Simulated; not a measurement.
# B, r2SCAN: a self-consistent calculation at fixed positions

Program: an electronic-structure code (development build), plane waves with its own PAW datasets. The system is an isolated atom, molecule or cluster in a periodic box.

## Input

Lengths are in Å, energies in eV and positions fractional. Keys for the starting density, mixing and convergence are left out.

```yaml
crystal:
  lattice:
    - [8.352864, 0.0, 0.0]
    - [0.0, 10.361516, 0.0]
    - [0.0, 0.0, 10.868852]
  atoms:
    - { symbol: B, position: [0.516901, 0.413537, 0.633297] }
kpoints:
  mp_grid: { grid: [1, 1, 1], shift: [0.0, 0.0, 0.0] }
magnetization:
  spin_polarized: false
scf:
  occupations: { method: fermi_dirac, width: 0.0311 }
  lower_state_search: "off"
hamiltonian:
  pseudopotentials: { kind: paw }
  xc: r2scan
basis:
  ecutwfc: 500
```

## Result

- Free energy: -149.6134 eV per cell, -149.6134 eV per atom (its zero depends on the PAW datasets)
- Energy extrapolated to zero smearing: -149.5792 eV per cell
- Valence electrons: 3
- k-points at the start of the run: 1
- Spin: not polarised

Electrons near each atom are the smooth valence density's integral over a sphere (radii in Å: B 1.15). The spheres may overlap, only waves up to 11 Å⁻¹ are summed, and the values aren't ionic charges.

| Atom | Electrons |
|---|---|
| B 1 | 1.86 |

Long-wave Fourier components of the smooth valence density, as its integral over the cell times exp(-iG·r), in electrons:

| h k l | d, Å | Re | Im |
|---|---|---|---|
| 0 0 1 | 10.869 | -1.87 | 2.08 |
| 0 1 0 | 10.361 | -2.30 | -1.39 |
| 1 0 0 | 8.353 | -2.61 | 0.28 |
| 0 1 1 | 7.500 | 2.41 | -0.73 |
| 0 1 -1 | 7.500 | 0.47 | 2.47 |
| 1 0 1 | 6.623 | 1.44 | -1.99 |
| 1 0 -1 | 6.623 | 1.83 | 1.64 |
| 1 1 0 | 6.503 | 2.14 | 1.00 |
| 1 -1 0 | 6.503 | 1.88 | -1.43 |
| 1 1 1 | 5.580 | -2.04 | 0.86 |
| 1 1 -1 | 5.580 | -0.65 | -2.12 |
| 1 -1 1 | 5.580 | -0.19 | 2.21 |
| 1 -1 -1 | 5.580 | -2.18 | -0.41 |
| 0 0 2 | 5.434 | -0.24 | -2.28 |

A later search on this cell and these settings reached a state 3.0 meV per atom lower, so the state above isn't the ground state.
